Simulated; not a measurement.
# LiS2Cr, PBE0: a self-consistent calculation at fixed positions

Program: an electronic-structure code (development build), plane waves with its own PAW datasets. The cell is a crystal's, with a point defect. It was generated, and needn't be a real material.

## Input

Lengths are in Å, energies in eV and positions fractional. Keys for the starting density, mixing and convergence are left out.

```yaml
crystal:
  lattice:
    - [1.67247, 2.933869, 0.053643]
    - [-1.777508, 2.994513, 0.03257]
    - [0.036708, 0.086703, 5.967444]
  atoms:
    - { symbol: Li, position: [0.958949, 0.933129, 0.997115], spin: 0.0 }
    - { symbol: S, position: [0.353996, 0.289012, 0.202647], spin: 0.0 }
    - { symbol: S, position: [0.629042, 0.657627, 0.75876], spin: 0.0 }
    - { symbol: Cr, position: [0.000817, 0.010493, 0.484415], spin: 3.0 }
kpoints:
  mp_grid: { grid: [6, 6, 3], shift: [0, 0, 0] }
magnetization:
  spin_polarized: true
scf:
  occupations: { method: fermi_dirac }
hamiltonian:
  pseudopotentials: { kind: paw }
  xc: pbe0
basis:
  ecutwfc: 420
```

## Result

- Free energy: -5390.8735 eV per cell, -1347.7184 eV per atom (its zero depends on the PAW datasets)
- Energy extrapolated to zero smearing: -5390.8735 eV per cell
- Valence electrons: 29
- k-points at the start of the run: 56
- Spin: collinear
- Total spin moment of the cell: about 3.0 μB

Electrons near each atom are the smooth valence density's integral over a sphere (radii in Å: Li 1.40, S 1.32, Cr 1.40). The spheres may overlap, only waves up to 11 Å⁻¹ are summed, and the values aren't ionic charges. The spin moments are the program's own, from other spheres that don't overlap.

| Atom | Electrons | Spin moment, μB |
|---|---|---|
| Li 1 | 3.44 | 0.00 |
| S 2 | 5.42 | -0.09 |
| S 3 | 5.38 | -0.13 |
| Cr 4 | 12.92 | 3.01 |

Long-wave Fourier components of the smooth valence density, as the integral over the cell of the density times exp(-iG·r), in electrons:

| h k l | d, Å | Re | Im |
|---|---|---|---|
| 0 0 1 | 5.965 | -8.01 | -0.96 |
| 0 1 0 | 3.027 | 8.92 | -0.20 |
| 0 0 2 | 2.983 | 6.05 | 0.63 |
| 1 1 0 | 2.962 | 8.41 | 0.05 |
| 1 0 0 | 2.935 | 7.62 | 0.25 |
| 0 1 1 | 2.703 | -11.1 | -0.70 |
| 0 1 -1 | 2.696 | -3.29 | 2.30 |
| 1 1 1 | 2.684 | -3.99 | 2.12 |
| 1 0 1 | 2.661 | -10.3 | -0.92 |
| 1 1 -1 | 2.622 | -10.8 | 2.15 |
| 1 0 -1 | 2.607 | -4.16 | 1.11 |
| 1 1 2 | 2.133 | 9.54 | 2.53 |
| 0 1 2 | 2.128 | 8.51 | 1.64 |
| 0 1 -2 | 2.121 | 9.60 | -1.35 |

This state isn't known to be the ground state. A hybrid can settle in a wrong state on a partly filled d or f shell, so these values are doubtful.
